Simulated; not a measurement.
# Ge2Be2P4, PBE: a self-consistent calculation at fixed positions

Program: an electronic-structure code (development build), plane waves with its own PAW datasets. The cell is a known structure type with other elements put in, at an estimated volume. It was generated, and needn't be a real material.

## Input

Lengths are in Å, energies in eV and positions fractional. Keys for the starting density, mixing and convergence are left out.

```yaml
crystal:
  lattice:
    - [0.0, 5.301539, 0.0]
    - [5.301539, 0.0, 0.0]
    - [2.650769, 2.650769, -5.223861]
  atoms:
    - { symbol: Ge, position: [0.5, 0.5, 0.0] }
    - { symbol: Ge, position: [0.25, 0.75, 0.5] }
    - { symbol: Be, position: [0.0, 0.0, 0.0] }
    - { symbol: Be, position: [0.75, 0.25, 0.5] }
    - { symbol: P, position: [0.375, 0.389, 0.75] }
    - { symbol: P, position: [0.611, 0.125, 0.25] }
    - { symbol: P, position: [0.875, 0.861, 0.75] }
    - { symbol: P, position: [0.139, 0.625, 0.25] }
kpoints:
  mp_grid: { grid: [4, 4, 4], shift: [0.0, 0.0, 0.5] }
magnetization:
  spin_polarized: false
scf:
  occupations: { method: fermi_dirac }
  lower_state_search: "off"
hamiltonian:
  pseudopotentials: { kind: paw }
  xc: pbe
basis:
  ecutwfc: 420
```

## Result

- Free energy: -11799.3928 eV per cell, -1474.9241 eV per atom (its zero depends on the PAW datasets)
- Energy extrapolated to zero smearing: -11799.3928 eV per cell
- Valence electrons: 52
- k-points at the start of the run: 11
- Spin: not polarised

Electrons near each atom are the smooth valence density's integral over a sphere (radii in Å: Ge 1.40, Be 1.31, P 1.39). The spheres may overlap, only waves up to 11 Å⁻¹ are summed, and the values aren't ionic charges.

| Atom | Electrons |
|---|---|
| Ge 1 | 13.56 |
| Ge 2 | 13.56 |
| Be 3 | 1.80 |
| Be 4 | 1.80 |
| P 5 | 4.72 |
| P 6 | 4.72 |
| P 7 | 4.72 |
| P 8 | 4.72 |

Long-wave Fourier components of the smooth valence density, as its integral over the cell times exp(-iG·r), in electrons:

| h k l | d, Å | Re | Im |
|---|---|---|---|
| 1 0 1 | 4.728 | -10.9 | 10.9 |
| 0 1 0 | 4.728 | -10.9 | 10.9 |
| 0 1 1 | 4.728 | -10.9 | -10.9 |
| 1 0 0 | 4.728 | -10.9 | -10.9 |
| 1 -1 1 | 3.046 | 20.6 | 7.51 |
| 1 -1 -1 | 3.046 | 20.6 | -7.51 |
| 1 1 0 | 3.046 | 20.6 | 7.51 |
| 1 1 2 | 3.046 | 20.6 | -7.51 |
| 0 1 2 | 2.911 | -8.72 | 8.72 |
| 0 1 -1 | 2.911 | -8.72 | -8.72 |
| 1 0 2 | 2.911 | -8.72 | -8.72 |
| 1 0 -1 | 2.911 | -8.72 | 8.72 |
| 0 2 1 | 2.651 | 13.4 | 0.00 |
| 2 0 1 | 2.651 | 13.4 | 0.00 |

This state isn't known to be the ground state.
